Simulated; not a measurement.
# Rb2Sc2O4, PBE: a self-consistent calculation at fixed positions

Program: an electronic-structure code (development build), plane waves with its own PAW datasets. The cell is a known structure type with other elements put in, at an estimated volume. It was generated, and needn't be a real material.

## Input

Lengths are in Å, energies in eV and positions fractional. Keys for the starting density, mixing and convergence are left out.

```yaml
crystal:
  lattice:
    - [1.806769, 3.129414, 0.0]
    - [-1.806769, 3.129414, 0.0]
    - [0.0, 0.0, 13.844214]
  atoms:
    - { symbol: Rb, position: [0.3333, 0.3334, 0.25] }
    - { symbol: Rb, position: [0.6666, 0.6667, 0.75] }
    - { symbol: Sc, position: [0.0, 0.0, 0.0] }
    - { symbol: Sc, position: [0.0, 0.0, 0.5] }
    - { symbol: O, position: [0.3333, 0.3334, 0.0818] }
    - { symbol: O, position: [0.6666, 0.6667, 0.5818] }
    - { symbol: O, position: [0.3333, 0.3334, 0.4182] }
    - { symbol: O, position: [0.6667, 0.6667, 0.9182] }
kpoints:
  mp_grid: { grid: [6, 6, 2], shift: [0.0, 0.0, 0.0] }
magnetization:
  spin_polarized: false
scf:
  occupations: { method: fermi_dirac }
  lower_state_search: "off"
hamiltonian:
  pseudopotentials: { kind: paw }
  xc: pbe
basis:
  ecutwfc: 420
```

## Result

- Free energy: -13082.7677 eV per cell, -1635.3460 eV per atom (its zero depends on the PAW datasets)
- Energy extrapolated to zero smearing: -13082.7669 eV per cell
- Valence electrons: 64
- k-points at the start of the run: 40
- Spin: not polarised

Electrons near each atom are the smooth valence density's integral over a sphere (radii in Å: Rb 1.40, Sc 1.40, O 0.95). The spheres may overlap, only waves up to 11 Å⁻¹ are summed, and the values aren't ionic charges.

| Atom | Electrons |
|---|---|
| Rb 1 | 7.63 |
| Rb 2 | 7.63 |
| Sc 3 | 9.27 |
| Sc 4 | 9.27 |
| O 5 | 5.59 |
| O 6 | 5.59 |
| O 7 | 5.59 |
| O 8 | 5.59 |

Long-wave Fourier components of the smooth valence density, as the integral over the cell of the density times exp(-iG·r), in electrons:

| h k l | d, Å | Re | Im |
|---|---|---|---|
| 0 0 2 | 6.922 | 16.4 | 0.00 |
| 0 0 4 | 3.461 | 14.2 | 0.00 |
| 0 1 0 | 3.129 | -1.12 | 0.00 |
| 1 0 0 | 3.129 | -1.12 | 0.00 |
| 1 1 0 | 3.129 | -1.12 | 0.00 |
| 0 1 1 | 3.052 | -15.4 | 0.00 |
| 0 1 -1 | 3.052 | 15.4 | 0.00 |
| 1 0 1 | 3.052 | -15.4 | 0.00 |
| 1 0 -1 | 3.052 | 15.4 | 0.00 |
| 1 1 1 | 3.052 | 15.4 | 0.00 |
| 1 1 -1 | 3.052 | -15.4 | 0.00 |
| 0 1 2 | 2.852 | 11.3 | 0.00 |
| 0 1 -2 | 2.852 | 11.3 | 0.00 |
| 1 0 2 | 2.852 | 11.3 | 0.00 |

This state isn't known to be the ground state.
